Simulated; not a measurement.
# Zr, PBE: a self-consistent calculation at fixed positions

Program: an electronic-structure code (development build), plane waves with its own PAW datasets. The cell is a known structure type with other elements put in, at an estimated volume. It was generated, and needn't be a real material.

## Input

Lengths are in Å, energies in eV and positions fractional. Keys for the starting density, mixing and convergence are left out.

```yaml
crystal:
  lattice:
    - [-1.705055, 1.705055, 1.705055]
    - [1.705055, -1.705055, 1.705055]
    - [1.705055, 1.705055, -1.705055]
  atoms:
    - { symbol: Zr, position: [0.0, 0.0, 0.0] }
kpoints:
  mp_grid: { grid: [7, 7, 7], shift: [0.5, 0.5, 0.5] }
magnetization:
  spin_polarized: false
scf:
  occupations: { method: gaussian, width: 0.0108 }
  lower_state_search: "off"
hamiltonian:
  pseudopotentials: { kind: paw }
  xc: pbe
basis:
  ecutwfc: 420
```

## Result

- Free energy: -4183.6617 eV per cell, -4183.6617 eV per atom (its zero depends on the PAW datasets)
- Energy extrapolated to zero smearing: -4183.6616 eV per cell
- Valence electrons: 12
- k-points at the start of the run: 20
- Spin: not polarised

Electrons near each atom are the smooth valence density's integral over a sphere (radii in Å: Zr 1.40). The spheres may overlap, only waves up to 11 Å⁻¹ are summed, and the values aren't ionic charges.

| Atom | Electrons |
|---|---|
| Zr 1 | 10.36 |

Long-wave Fourier components of the smooth valence density, as its integral over the cell times exp(-iG·r), in electrons:

| h k l | d, Å | Re | Im |
|---|---|---|---|
| 1 0 -1 | 2.411 | 4.40 | 0.00 |
| 1 -1 0 | 2.411 | 4.40 | 0.00 |
| 0 0 1 | 2.411 | 4.40 | 0.00 |
| 0 1 0 | 2.411 | 4.40 | 0.00 |
| 0 1 -1 | 2.411 | 4.40 | 0.00 |
| 1 0 0 | 2.411 | 4.40 | 0.00 |
| 1 -1 -1 | 1.705 | 2.18 | 0.00 |
| 1 1 -1 | 1.705 | 2.18 | 0.00 |
| 1 -1 1 | 1.705 | 2.18 | 0.00 |
| 0 1 1 | 1.392 | 1.02 | 0.00 |
| 0 1 -2 | 1.392 | 1.02 | 0.00 |
| 1 0 -2 | 1.392 | 1.02 | 0.00 |
| 1 1 -2 | 1.392 | 1.02 | 0.00 |
| 1 -2 0 | 1.392 | 1.02 | 0.00 |

This state isn't known to be the ground state.
